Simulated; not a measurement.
# Hg6Tl2, PBE: a self-consistent calculation at fixed positions

Program: an electronic-structure code (development build), plane waves with its own PAW datasets. The cell is a crystal's, with a point defect. It was generated, and needn't be a real material.

## Input

Lengths are in Å, energies in eV and positions fractional. Keys for the starting density, mixing and convergence are left out.

```yaml
crystal:
  lattice:
    - [9.057628, 0.036545, -0.059147]
    - [0.018273, 4.592425, 0.109135]
    - [-0.029573, 0.109135, 4.642648]
  atoms:
    - { symbol: Hg, position: [0.999097, 0.503038, 0.501245] }
    - { symbol: Tl, position: [0.499737, 0.497057, 0.506763] }
    - { symbol: Hg, position: [0.243435, 0.018074, 0.494656] }
    - { symbol: Hg, position: [0.751094, 0.99669, 0.508445] }
    - { symbol: Hg, position: [0.244696, 0.497911, 0.015938] }
    - { symbol: Hg, position: [0.75383, 0.502251, 0.998588] }
    - { symbol: Tl, position: [0.995331, 0.993039, 0.994774] }
    - { symbol: Hg, position: [0.500001, 0.979188, 0.007957] }
kpoints:
  mp_grid: { grid: [2, 4, 4], shift: [0.0, 0.5, 0.5] }
magnetization:
  spin_polarized: false
scf:
  occupations: { method: methfessel_paxton, width: 0.0539 }
  lower_state_search: "off"
hamiltonian:
  pseudopotentials: { kind: paw }
  xc: pbe
basis:
  ecutwfc: 420
```

## Result

- Free energy: -105768.5781 eV per cell, -13221.0723 eV per atom (its zero depends on the PAW datasets)
- Energy extrapolated to zero smearing: -105768.5779 eV per cell
- Valence electrons: 146
- k-points at the start of the run: 16
- Spin: not polarised

Electrons near each atom are the smooth valence density's integral over a sphere (radii in Å: Hg 1.40, Tl 1.40). The spheres may overlap, only waves up to 11 Å⁻¹ are summed, and the values aren't ionic charges.

| Atom | Electrons |
|---|---|
| Hg 1 | 18.56 |
| Tl 2 | 11.25 |
| Hg 3 | 18.55 |
| Hg 4 | 18.56 |
| Hg 5 | 18.55 |
| Hg 6 | 18.56 |
| Tl 7 | 11.27 |
| Hg 8 | 18.55 |

Long-wave Fourier components of the smooth valence density, as its integral over the cell times exp(-iG·r), in electrons:

| h k l | d, Å | Re | Im |
|---|---|---|---|
| 1 0 0 | 9.057 | 1.98 | 0.46 |
| 0 0 1 | 4.638 | -0.06 | -1.11 |
| 0 1 0 | 4.588 | -0.24 | 1.17 |
| 2 0 0 | 4.528 | -12.9 | -0.62 |
| 1 0 -1 | 4.151 | -9.54 | -0.47 |
| 1 1 0 | 4.107 | -15.2 | -0.92 |
| 1 0 1 | 4.107 | -15.5 | 1.01 |
| 1 -1 0 | 4.079 | -10.2 | 1.51 |
| 0 1 1 | 3.342 | -11.8 | 3.90 |
| 2 0 -1 | 3.262 | 0.17 | -0.01 |
| 2 1 0 | 3.237 | -0.21 | 2.98 |
| 2 0 1 | 3.219 | -0.14 | 1.87 |
| 2 -1 0 | 3.209 | 0.13 | -3.75 |
| 0 1 -1 | 3.188 | -11.5 | 2.51 |

This state isn't known to be the ground state.
